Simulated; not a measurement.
# CaSnB2O6, PBE: a self-consistent calculation at fixed positions

Program: an electronic-structure code (development build), plane waves with its own PAW datasets. The cell is a slab in vacuum. It was generated, and needn't be a real material.

## Input

Lengths are in Å, energies in eV and positions fractional. Keys for the starting density, mixing and convergence are left out.

```yaml
crystal:
  lattice:
    - [4.976341, 0.0, 0.0]
    - [2.498498, 5.548883, 0.0]
    - [0.0, 0.0, 19.15923905]
  atoms:
    - { symbol: Ca, position: [0.925224, 0.96756, 0.42383934] }
    - { symbol: Sn, position: [0.244316, 0.365377, 0.53180525] }
    - { symbol: B, position: [0.622963, 0.645189, 0.47493823] }
    - { symbol: B, position: [0.87674, 0.107891, 0.59055509] }
    - { symbol: O, position: [0.436309, 0.598486, 0.52747822] }
    - { symbol: O, position: [0.888851, 0.637513, 0.48390999] }
    - { symbol: O, position: [0.458917, 0.707124, 0.40944491] }
    - { symbol: O, position: [0.006743, 0.164351, 0.52724133] }
    - { symbol: O, position: [0.601397, 0.093605, 0.57849938] }
    - { symbol: O, position: [0.421477, 0.238173, 0.43022377] }
kpoints:
  mp_grid: { grid: [4, 3, 1], shift: [0.5, 0.0, 0.0] }
magnetization:
  spin_polarized: false
scf:
  occupations: { method: fermi_dirac }
hamiltonian:
  pseudopotentials: { kind: paw }
  xc: pbe
basis:
  ecutwfc: 420
efield:
  axis: 3
  dipole_correction: true
```

## Result

- Free energy: -11556.9335 eV per cell, -1155.6933 eV per atom (its zero depends on the PAW datasets)
- Energy extrapolated to zero smearing: -11556.8362 eV per cell
- Valence electrons: 66
- k-points at the start of the run: 6
- Spin: not polarised

Electrons near each atom are the smooth valence density's integral over a sphere (radii in Å: Ca 1.40, Sn 1.40, B 1.15, O 0.95). The spheres may overlap, only waves up to 11 Å⁻¹ are summed, and the values aren't ionic charges.

| Atom | Electrons |
|---|---|
| Ca 1 | 8.35 |
| Sn 2 | 12.52 |
| B 3 | 4.88 |
| B 4 | 3.55 |
| O 5 | 5.77 |
| O 6 | 5.92 |
| O 7 | 5.64 |
| O 8 | 5.75 |
| O 9 | 5.73 |
| O 10 | 5.48 |

Long-wave Fourier components of the smooth valence density, as its integral over the cell times exp(-iG·r), in electrons:

| h k l | d, Å | Re | Im |
|---|---|---|---|
| 0 0 1 | 19.159 | -60.9 | -2.18 |
| 0 0 2 | 9.580 | 47.2 | 3.15 |
| 0 0 3 | 6.386 | -29.3 | -2.10 |
| 0 1 0 | 5.549 | -1.25 | -6.99 |
| 0 1 1 | 5.330 | 8.46 | 5.88 |
| 0 1 -1 | 5.330 | -3.51 | 7.49 |
| 0 1 2 | 4.801 | -15.9 | -3.96 |
| 0 1 -2 | 4.801 | 4.62 | -7.63 |
| 0 0 4 | 4.790 | 12.0 | -1.02 |
| 1 1 0 | 4.544 | -0.23 | 9.33 |
| 1 0 0 | 4.538 | -3.42 | -4.23 |
| 1 1 1 | 4.421 | -0.49 | -10.7 |
| 1 1 -1 | 4.421 | 2.47 | -6.17 |
| 1 0 1 | 4.415 | 2.80 | 5.00 |

This state isn't known to be the ground state.
